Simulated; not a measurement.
# YNiCo, PBE: a self-consistent calculation at fixed positions

Program: an electronic-structure code (development build), plane waves with its own PAW datasets. The cell is a known structure type with other elements put in, then strained and with its atoms displaced. It was generated, and needn't be a real material.

## Input

Lengths are in Å, energies in eV and positions fractional. Keys for the starting density, mixing and convergence are left out.

```yaml
crystal:
  lattice:
    - [-0.021599, 2.87414, 2.897557]
    - [2.877611, -0.00692, 2.882878]
    - [2.877182, 2.859032, -0.006491]
  atoms:
    - { symbol: "Y", position: [0.499814, 0.507273, 0.481396] }
    - { symbol: Ni, position: [0.243603, 0.254813, 0.258721] }
    - { symbol: Co, position: [0.001916, 0.982993, 0.995346] }
kpoints:
  mp_grid: { grid: [5, 5, 5], shift: [0.0, 0.0, 0.5] }
magnetization:
  spin_polarized: false
scf:
  occupations: { method: fermi_dirac }
  lower_state_search: "off"
hamiltonian:
  pseudopotentials: { kind: paw }
  xc: pbe
basis:
  ecutwfc: 420
```

## Result

- Free energy: -14813.6525 eV per cell, -4937.8842 eV per atom (its zero depends on the PAW datasets)
- Energy extrapolated to zero smearing: -14813.5758 eV per cell
- Valence electrons: 46
- k-points at the start of the run: 63
- Spin: not polarised

Electrons near each atom are the smooth valence density's integral over a sphere (radii in Å: Y 1.40, Ni 1.38, Co 1.39). The spheres may overlap, only waves up to 11 Å⁻¹ are summed, and the values aren't ionic charges.

| Atom | Electrons |
|---|---|
| Y 1 | 9.21 |
| Ni 2 | 18.06 |
| Co 3 | 16.67 |

Long-wave Fourier components of the smooth valence density, as its integral over the cell times exp(-iG·r), in electrons:

| h k l | d, Å | Re | Im |
|---|---|---|---|
| 1 0 0 | 3.350 | 7.92 | -14.5 |
| 0 1 0 | 3.327 | 6.84 | -12.6 |
| 0 0 1 | 3.326 | 6.59 | -14.6 |
| 1 1 1 | 3.317 | 7.91 | 15.5 |
| 1 1 0 | 2.893 | 3.98 | 0.82 |
| 0 1 1 | 2.888 | 3.95 | 3.19 |
| 1 0 1 | 2.870 | 3.95 | 1.00 |
| 1 0 -1 | 2.052 | 23.4 | 0.26 |
| 1 -1 0 | 2.044 | 23.3 | -0.27 |
| 2 1 1 | 2.041 | 23.2 | 1.25 |
| 1 2 1 | 2.037 | 23.0 | 1.51 |
| 0 1 -1 | 2.035 | 23.2 | 0.54 |
| 1 1 2 | 2.028 | 23.0 | 0.97 |
| 2 1 0 | 1.749 | 5.88 | 9.98 |

This state isn't known to be the ground state.
